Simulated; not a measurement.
# Sr4Zn2N4, a composed functional: a self-consistent calculation at fixed positions

Program: an electronic-structure code (development build), plane waves with its own PAW datasets. The cell is a known structure type with other elements put in, at an estimated volume, with no exact symmetry. It was generated, and needn't be a real material.

## Input

Lengths are in Å, energies in eV and positions fractional. Keys for the starting density, mixing and convergence are left out.

```yaml
crystal:
  lattice:
    - [-0.09447235, 7.91807911, -0.06334262]
    - [3.81548836, -0.04723567, 0.0402379]
    - [1.81665183, 2.00901159, -6.24506891]
  atoms:
    - { symbol: Sr, position: [0.155805, 0.332265, 0.322061] }
    - { symbol: Sr, position: [0.671026, 0.333411, 0.312508] }
    - { symbol: Sr, position: [0.33279, 0.69942, 0.673646] }
    - { symbol: Sr, position: [0.850661, 0.662654, 0.670825] }
    - { symbol: Zn, position: [0.000745, 0.986939, 0.992069] }
    - { symbol: Zn, position: [0.492825, 0.014344, 0.002516] }
    - { symbol: "N", position: [0.070948, 0.163709, 0.699231] }
    - { symbol: "N", position: [0.58123, 0.167613, 0.693579] }
    - { symbol: "N", position: [0.421307, 0.860197, 0.292963] }
    - { symbol: "N", position: [0.921969, 0.847674, 0.286887] }
kpoints:
  mp_grid: { grid: [3, 5, 3], shift: [0.5, 0.5, 0.0] }
magnetization:
  spin_polarized: false
scf:
  occupations: { method: fermi_dirac, width: 0.0157 }
  lower_state_search: "off"
hamiltonian:
  pseudopotentials: { kind: paw }
  xc: { exchange: { pbe: 0.52, b88: 0.48 }, correlation: pbe }
basis:
  ecutwfc: 420
```

## Result

- Free energy: -22392.1547 eV per cell, -2239.2155 eV per atom (its zero depends on the PAW datasets)
- Energy extrapolated to zero smearing: -22392.1547 eV per cell
- Valence electrons: 84
- k-points at the start of the run: 23
- Spin: not polarised

Electrons near each atom are the smooth valence density's integral over a sphere (radii in Å: Sr 1.40, Zn 1.40, N 1.02). The spheres may overlap, only waves up to 11 Å⁻¹ are summed, and the values aren't ionic charges.

| Atom | Electrons |
|---|---|
| Sr 1 | 8.16 |
| Sr 2 | 8.14 |
| Sr 3 | 8.14 |
| Sr 4 | 8.16 |
| Zn 5 | 11.98 |
| Zn 6 | 11.85 |
| N 7 | 4.82 |
| N 8 | 4.71 |
| N 9 | 4.79 |
| N 10 | 4.79 |

Long-wave Fourier components of the smooth valence density, as the integral over the cell of the density times exp(-iG·r), in electrons:

| h k l | d, Å | Re | Im |
|---|---|---|---|
| 1 0 0 | 7.511 | 1.63 | -0.38 |
| 0 0 1 | 6.248 | 1.83 | -0.32 |
| 1 0 1 | 5.785 | 0.10 | 0.67 |
| 1 0 -1 | 4.196 | -1.10 | -1.15 |
| 2 0 1 | 3.791 | 14.7 | 1.70 |
| 2 0 0 | 3.756 | 17.9 | 1.21 |
| 0 1 0 | 3.670 | 17.0 | -0.25 |
| 0 1 1 | 3.627 | 15.1 | 0.28 |
| 1 -1 0 | 3.448 | -2.14 | -2.91 |
| 1 1 1 | 3.368 | 0.54 | 2.61 |
| 1 0 2 | 3.274 | -0.31 | 0.25 |
| 1 -1 -1 | 3.173 | 0.55 | -1.46 |
| 1 1 0 | 3.164 | -0.02 | 0.00 |
| 0 0 2 | 3.124 | -7.51 | -1.32 |

This state isn't known to be the ground state.
